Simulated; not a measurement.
# Mo6Ge2Te6, r2SCAN: a self-consistent calculation at fixed positions

Program: an electronic-structure code (development build), plane waves with its own PAW datasets. The cell is a known structure type with other elements put in, at an estimated volume. It was generated, and needn't be a real material.

## Input

Lengths are in Å, energies in eV and positions fractional. Keys for the starting density, mixing and convergence are left out.

```yaml
crystal:
  lattice:
    - [9.104968, 0.0, 0.0]
    - [-4.552484, 7.885136, 0.0]
    - [0.0, 0.0, 4.425972]
  atoms:
    - { symbol: Mo, position: [0.176, 0.138, 0.25] }
    - { symbol: Mo, position: [0.038, 0.176, 0.75] }
    - { symbol: Mo, position: [0.862, 0.038, 0.25] }
    - { symbol: Mo, position: [0.824, 0.862, 0.75] }
    - { symbol: Mo, position: [0.962, 0.824, 0.25] }
    - { symbol: Mo, position: [0.138, 0.962, 0.75] }
    - { symbol: Ge, position: [0.6667, 0.3333, 0.25] }
    - { symbol: Ge, position: [0.3334, 0.6667, 0.75] }
    - { symbol: Te, position: [0.068, 0.369, 0.25] }
    - { symbol: Te, position: [0.699, 0.068, 0.75] }
    - { symbol: Te, position: [0.631, 0.699, 0.25] }
    - { symbol: Te, position: [0.932, 0.631, 0.75] }
    - { symbol: Te, position: [0.301, 0.932, 0.25] }
    - { symbol: Te, position: [0.369, 0.301, 0.75] }
kpoints:
  mp_grid: { grid: [3, 3, 4], shift: [0.0, 0.0, 0.0] }
magnetization:
  spin_polarized: false
scf:
  occupations: { method: cold, width: 0.0914 }
  lower_state_search: "off"
hamiltonian:
  pseudopotentials: { kind: paw }
  xc: r2scan
basis:
  ecutwfc: 500
```

## Result

- Free energy: -80377.5664 eV per cell, -5741.2547 eV per atom (its zero depends on the PAW datasets)
- Energy extrapolated to zero smearing: -80377.5555 eV per cell
- Valence electrons: 208
- k-points at the start of the run: 15
- Spin: not polarised

Electrons near each atom are the smooth valence density's integral over a sphere (radii in Å: Mo 1.40, Ge 1.40, Te 1.40). The spheres may overlap, only waves up to 11 Å⁻¹ are summed, and the values aren't ionic charges.

| Atom | Electrons |
|---|---|
| Mo 1 | 13.30 |
| Mo 2 | 13.30 |
| Mo 3 | 13.30 |
| Mo 4 | 13.30 |
| Mo 5 | 13.30 |
| Mo 6 | 13.30 |
| Ge 7 | 12.31 |
| Ge 8 | 12.31 |
| Te 9 | 14.32 |
| Te 10 | 14.32 |
| Te 11 | 14.32 |
| Te 12 | 14.32 |
| Te 13 | 14.32 |
| Te 14 | 14.32 |

Long-wave Fourier components of the smooth valence density, as its integral over the cell times exp(-iG·r), in electrons:

| h k l | d, Å | Re | Im |
|---|---|---|---|
| 0 1 0 | 7.885 | 37.1 | 0.00 |
| 1 0 0 | 7.885 | 37.1 | 0.00 |
| 1 -1 0 | 7.885 | 37.1 | 0.00 |
| 1 1 0 | 4.553 | 4.80 | -0.01 |
| 1 -2 0 | 4.553 | 4.80 | -0.01 |
| 2 -1 0 | 4.553 | 4.80 | -0.01 |
| 0 2 0 | 3.943 | -13.1 | 0.00 |
| 2 0 0 | 3.943 | -13.1 | 0.01 |
| 2 -2 0 | 3.943 | -13.1 | 0.01 |
| 0 1 1 | 3.860 | -6.42 | 0.00 |
| 0 1 -1 | 3.860 | 6.42 | 0.00 |
| 1 0 1 | 3.860 | 6.42 | -0.01 |
| 1 0 -1 | 3.860 | -6.42 | 0.01 |
| 1 -1 1 | 3.860 | -6.42 | 0.01 |

This state isn't known to be the ground state.
